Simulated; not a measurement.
# Se4Cl4Hg6, PBE: a self-consistent calculation at fixed positions

Program: an electronic-structure code (development build), plane waves with its own PAW datasets. The cell is strained, with displaced atoms. It was generated, and needn't be a real material.

## Input

Lengths are in Å, energies in eV and positions fractional. Keys for the starting density, mixing and convergence are left out.

```yaml
crystal:
  lattice:
    - [-4.551466, 4.571368, 4.647863]
    - [4.514236, -4.611078, 4.650342]
    - [4.548591, 4.608202, -4.687573]
  atoms:
    - { symbol: Se, position: [0.573113, 0.528645, 0.567635] }
    - { symbol: Se, position: [0.532522, 0.011858, 0.971059] }
    - { symbol: Se, position: [0.948705, 0.500893, 0.00017] }
    - { symbol: Se, position: [0.97888, 0.91293, 0.443116] }
    - { symbol: Cl, position: [0.02958, 0.014543, 0.038257] }
    - { symbol: Cl, position: [0.497139, 0.005308, 0.464607] }
    - { symbol: Cl, position: [0.437091, 0.501963, 0.011442] }
    - { symbol: Cl, position: [0.994389, 0.458249, 0.504974] }
    - { symbol: Hg, position: [0.244779, 0.57453, 0.312166] }
    - { symbol: Hg, position: [0.738361, 0.933873, 0.181126] }
    - { symbol: Hg, position: [0.321927, 0.257565, 0.564584] }
    - { symbol: Hg, position: [0.200554, 0.758927, 0.930586] }
    - { symbol: Hg, position: [0.566022, 0.293684, 0.233655] }
    - { symbol: Hg, position: [0.908101, 0.17649, 0.735287] }
kpoints:
  mp_grid: { grid: [3, 3, 3], shift: [0.5, 0.0, 0.5] }
magnetization:
  spin_polarized: false
scf:
  occupations: { method: fermi_dirac }
  lower_state_search: "off"
hamiltonian:
  pseudopotentials: { kind: paw }
  xc: pbe
basis:
  ecutwfc: 420
```

## Result

- Free energy: -109079.5399 eV per cell, -7791.3957 eV per atom (its zero depends on the PAW datasets)
- Energy extrapolated to zero smearing: -109079.5398 eV per cell
- Valence electrons: 212
- k-points at the start of the run: 14
- Spin: not polarised

Electrons near each atom are the smooth valence density's integral over a sphere (radii in Å: Se 1.40, Cl 1.28, Hg 1.40). The spheres may overlap, only waves up to 11 Å⁻¹ are summed, and the values aren't ionic charges.

| Atom | Electrons |
|---|---|
| Se 1 | 14.94 |
| Se 2 | 15.29 |
| Se 3 | 14.95 |
| Se 4 | 14.94 |
| Cl 5 | 6.15 |
| Cl 6 | 6.17 |
| Cl 7 | 6.15 |
| Cl 8 | 6.16 |
| Hg 9 | 18.44 |
| Hg 10 | 18.73 |
| Hg 11 | 18.53 |
| Hg 12 | 18.45 |
| Hg 13 | 18.63 |
| Hg 14 | 18.45 |

Long-wave Fourier components of the smooth valence density, as its integral over the cell times exp(-iG·r), in electrons:

| h k l | d, Å | Re | Im |
|---|---|---|---|
| 0 1 -1 | 6.561 | 0.27 | 20.5 |
| 1 0 -1 | 6.516 | -1.13 | -8.81 |
| 1 0 0 | 6.504 | -3.07 | -3.63 |
| 0 1 0 | 6.464 | 1.91 | -11.0 |
| 1 -1 0 | 6.451 | -8.48 | 9.31 |
| 0 0 1 | 6.447 | 2.56 | -17.6 |
| 1 1 -1 | 4.649 | -51.0 | -3.24 |
| 1 -1 1 | 4.590 | -51.1 | 5.09 |
| 1 -1 -1 | 4.531 | -49.4 | 4.73 |
| 1 1 -2 | 3.792 | -21.9 | -30.5 |
| 0 2 -1 | 3.772 | -12.8 | 22.4 |
| 2 0 -1 | 3.771 | 20.6 | -24.4 |
| 0 1 -2 | 3.762 | 25.9 | 18.7 |
| 1 -2 1 | 3.754 | -19.2 | -37.6 |

This state isn't known to be the ground state.
